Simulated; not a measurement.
# NaFeRb2F6, r2SCAN: a self-consistent calculation at fixed positions

Program: an electronic-structure code (development build), plane waves with its own PAW datasets. The cell is a known structure type with other elements put in, at an estimated volume. It was generated, and needn't be a real material.

## Input

Lengths are in Å, energies in eV and positions fractional. Keys for the starting density, mixing and convergence are left out.

```yaml
crystal:
  lattice:
    - [0.0, 4.22547189, 4.22547189]
    - [4.22547189, 0.0, 4.22547189]
    - [4.22547189, 4.22547189, 0.0]
  atoms:
    - { symbol: Na, position: [0.5, 0.5, 0.5] }
    - { symbol: Fe, position: [0.0, 0.0, 0.0] }
    - { symbol: Rb, position: [0.25, 0.25, 0.25] }
    - { symbol: Rb, position: [0.75, 0.75, 0.75] }
    - { symbol: F, position: [0.766, 0.234, 0.234] }
    - { symbol: F, position: [0.234, 0.766, 0.234] }
    - { symbol: F, position: [0.234, 0.766, 0.766] }
    - { symbol: F, position: [0.766, 0.234, 0.766] }
    - { symbol: F, position: [0.234, 0.234, 0.766] }
    - { symbol: F, position: [0.766, 0.766, 0.234] }
kpoints:
  mp_grid: { grid: [4, 4, 4], shift: [0.0, 0.0, 0.0] }
magnetization:
  spin_polarized: false
scf:
  occupations: { method: fermi_dirac }
  lower_state_search: "off"
hamiltonian:
  pseudopotentials: { kind: paw }
  xc: r2scan
basis:
  ecutwfc: 500
```

## Result

- Free energy: -17398.6919 eV per cell, -1739.8692 eV per atom (its zero depends on the PAW datasets)
- Energy extrapolated to zero smearing: -17398.5585 eV per cell
- Valence electrons: 85
- k-points at the start of the run: 8
- Spin: not polarised

Electrons near each atom are the smooth valence density's integral over a sphere (radii in Å: Na 1.40, Fe 1.40, Rb 1.40, F 0.96). The spheres may overlap, only waves up to 11 Å⁻¹ are summed, and the values aren't ionic charges.

| Atom | Electrons |
|---|---|
| Na 1 | 8.48 |
| Fe 2 | 15.88 |
| Rb 3 | 7.47 |
| Rb 4 | 7.47 |
| F 5 | 6.71 |
| F 6 | 6.71 |
| F 7 | 6.71 |
| F 8 | 6.71 |
| F 9 | 6.71 |
| F 10 | 6.71 |

Long-wave Fourier components of the smooth valence density, as its integral over the cell times exp(-iG·r), in electrons:

| h k l | d, Å | Re | Im |
|---|---|---|---|
| 0 0 1 | 4.879 | 9.72 | 0.00 |
| 0 1 0 | 4.879 | 9.72 | 0.00 |
| 1 0 0 | 4.879 | 9.72 | 0.00 |
| 1 1 1 | 4.879 | 9.72 | 0.00 |
| 0 1 1 | 4.226 | 21.5 | 0.00 |
| 1 0 1 | 4.226 | 21.5 | 0.00 |
| 1 1 0 | 4.226 | 21.5 | 0.00 |
| 0 1 -1 | 2.988 | 15.5 | 0.00 |
| 1 0 -1 | 2.988 | 15.5 | 0.00 |
| 1 1 2 | 2.988 | 15.5 | 0.00 |
| 1 2 1 | 2.988 | 15.5 | 0.00 |
| 1 -1 0 | 2.988 | 15.5 | 0.00 |
| 2 1 1 | 2.988 | 15.5 | 0.00 |
| 0 1 2 | 2.548 | 2.99 | 0.00 |

This state isn't known to be the ground state.
